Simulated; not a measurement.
# PdO6Sr2Zn, PBE: a self-consistent calculation at fixed positions

Program: an electronic-structure code (development build), plane waves with its own PAW datasets. The cell is a known structure type with other elements put in, then strained and with its atoms displaced. It was generated, and needn't be a real material.

## Input

Lengths are in Å, energies in eV and positions fractional. Keys for the starting density, mixing and convergence are left out.

```yaml
crystal:
  lattice:
    - [0.007147, 5.577554, -0.003]
    - [5.574174, 0.007147, 0.002191]
    - [2.789089, 2.794503, -3.997732]
  atoms:
    - { symbol: Pd, position: [0.518716, 0.518263, 0.977712] }
    - { symbol: O, position: [0.236622, 0.248656, 0.487784] }
    - { symbol: O, position: [0.749219, 0.764744, 0.501635] }
    - { symbol: O, position: [0.206003, 0.290948, 0.019772] }
    - { symbol: O, position: [0.264922, 0.765823, 0.024617] }
    - { symbol: O, position: [0.77035, 0.705082, 0.013085] }
    - { symbol: O, position: [0.711803, 0.233651, 0.005468] }
    - { symbol: Sr, position: [0.737611, 0.237055, 0.509071] }
    - { symbol: Sr, position: [0.278054, 0.776749, 0.500326] }
    - { symbol: Zn, position: [0.984774, 0.983164, 0.986294] }
kpoints:
  mp_grid: { grid: [4, 4, 5], shift: [0.0, 0.0, 0.5] }
magnetization:
  spin_polarized: false
scf:
  occupations: { method: gaussian, width: 0.1128 }
  lower_state_search: "off"
hamiltonian:
  pseudopotentials: { kind: paw }
  xc: pbe
basis:
  ecutwfc: 420
```

## Result

- Free energy: -20784.0582 eV per cell, -2078.4058 eV per atom (its zero depends on the PAW datasets)
- Energy extrapolated to zero smearing: -20784.0066 eV per cell
- Valence electrons: 86
- k-points at the start of the run: 42
- Spin: not polarised

Electrons near each atom are the smooth valence density's integral over a sphere (radii in Å: Pd 1.40, O 0.95, Sr 1.40, Zn 1.40). The spheres may overlap, only waves up to 11 Å⁻¹ are summed, and the values aren't ionic charges.

| Atom | Electrons |
|---|---|
| Pd 1 | 18.21 |
| O 2 | 5.61 |
| O 3 | 5.65 |
| O 4 | 5.56 |
| O 5 | 5.61 |
| O 6 | 5.72 |
| O 7 | 5.66 |
| Sr 8 | 8.05 |
| Sr 9 | 8.07 |
| Zn 10 | 11.95 |

Long-wave Fourier components of the smooth valence density, as its integral over the cell times exp(-iG·r), in electrons:

| h k l | d, Å | Re | Im |
|---|---|---|---|
| 1 0 1 | 4.577 | -4.63 | 1.30 |
| 0 1 0 | 4.574 | -3.95 | 2.54 |
| 1 0 0 | 4.572 | -5.30 | 2.72 |
| 0 1 1 | 4.571 | -8.31 | 1.79 |
| 0 0 1 | 3.997 | 20.7 | 0.69 |
| 1 1 1 | 3.948 | 20.3 | 3.24 |
| 1 -1 0 | 3.938 | 19.8 | 0.66 |
| 1 1 2 | 2.809 | 17.5 | 1.75 |
| 1 1 0 | 2.809 | 17.7 | -1.81 |
| 1 -1 1 | 2.807 | 17.9 | 0.63 |
| 1 -1 -1 | 2.803 | 17.6 | -2.79 |
| 2 0 1 | 2.789 | 19.2 | 0.42 |
| 0 2 1 | 2.787 | 19.5 | 1.33 |
| 1 0 2 | 2.405 | -2.51 | 0.71 |

This state isn't known to be the ground state.
